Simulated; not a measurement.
# O6Bi2Ag2, PBE: a self-consistent calculation at fixed positions

Program: an electronic-structure code (development build), plane waves with its own PAW datasets. The cell is strained, with displaced atoms. It was generated, and needn't be a real material.

## Input

Lengths are in Å, energies in eV and positions fractional. Keys for the starting density, mixing and convergence are left out.

```yaml
crystal:
  lattice:
    - [5.610794, -0.047279, -0.033783]
    - [-2.846342, 4.779345, 0.105378]
    - [-0.004879, -3.073152, 5.263667]
  atoms:
    - { symbol: O, position: [0.543048, 0.486466, 0.785468] }
    - { symbol: O, position: [0.289915, 0.823557, 0.767631] }
    - { symbol: O, position: [0.950018, 0.267375, 0.786456] }
    - { symbol: O, position: [0.465628, 0.518742, 0.22673] }
    - { symbol: O, position: [0.686078, 0.150736, 0.208627] }
    - { symbol: O, position: [0.057502, 0.752871, 0.22751] }
    - { symbol: Bi, position: [0.34065, 0.686631, 0.024444] }
    - { symbol: Bi, position: [0.653702, 0.330663, 0.98956] }
    - { symbol: Ag, position: [0.114092, 0.256795, 0.383452] }
    - { symbol: Ag, position: [0.848869, 0.723482, 0.593855] }
kpoints:
  mp_grid: { grid: [4, 4, 4], shift: [0.5, 0.5, 0.5] }
magnetization:
  spin_polarized: false
scf:
  occupations: { method: fermi_dirac }
  lower_state_search: "off"
hamiltonian:
  pseudopotentials: { kind: paw }
  xc: pbe
basis:
  ecutwfc: 420
```

## Result

- Free energy: -43368.6376 eV per cell, -4336.8638 eV per atom (its zero depends on the PAW datasets)
- Energy extrapolated to zero smearing: -43368.6102 eV per cell
- Valence electrons: 104
- k-points at the start of the run: 32
- Spin: not polarised

Electrons near each atom are the smooth valence density's integral over a sphere (radii in Å: O 0.95, Bi 1.40, Ag 1.40). The spheres may overlap, only waves up to 11 Å⁻¹ are summed, and the values aren't ionic charges.

| Atom | Electrons |
|---|---|
| O 1 | 5.68 |
| O 2 | 5.63 |
| O 3 | 5.65 |
| O 4 | 5.69 |
| O 5 | 5.73 |
| O 6 | 5.66 |
| Bi 7 | 13.30 |
| Bi 8 | 13.30 |
| Ag 9 | 17.90 |
| Ag 10 | 17.88 |

Long-wave Fourier components of the smooth valence density, as its integral over the cell times exp(-iG·r), in electrons:

| h k l | d, Å | Re | Im |
|---|---|---|---|
| 0 0 1 | 5.320 | 3.27 | -2.83 |
| 1 -1 0 | 4.693 | 5.58 | 0.13 |
| 1 0 0 | 4.604 | 5.36 | 2.00 |
| 0 1 -1 | 4.510 | 6.68 | 0.12 |
| 0 1 0 | 4.151 | -17.4 | 0.92 |
| 1 -1 1 | 4.103 | -14.9 | -0.70 |
| 1 0 -1 | 4.095 | -16.0 | -0.55 |
| 1 -1 -1 | 3.130 | -32.6 | 0.23 |
| 1 0 1 | 3.080 | -32.5 | -2.95 |
| 0 1 -2 | 3.002 | -31.1 | 2.22 |
| 2 -1 0 | 2.805 | 26.3 | 5.64 |
| 1 -2 1 | 2.779 | 28.0 | 3.07 |
| 1 1 -1 | 2.739 | 25.2 | 2.55 |
| 0 1 1 | 2.696 | -15.6 | -2.94 |

This state isn't known to be the ground state.
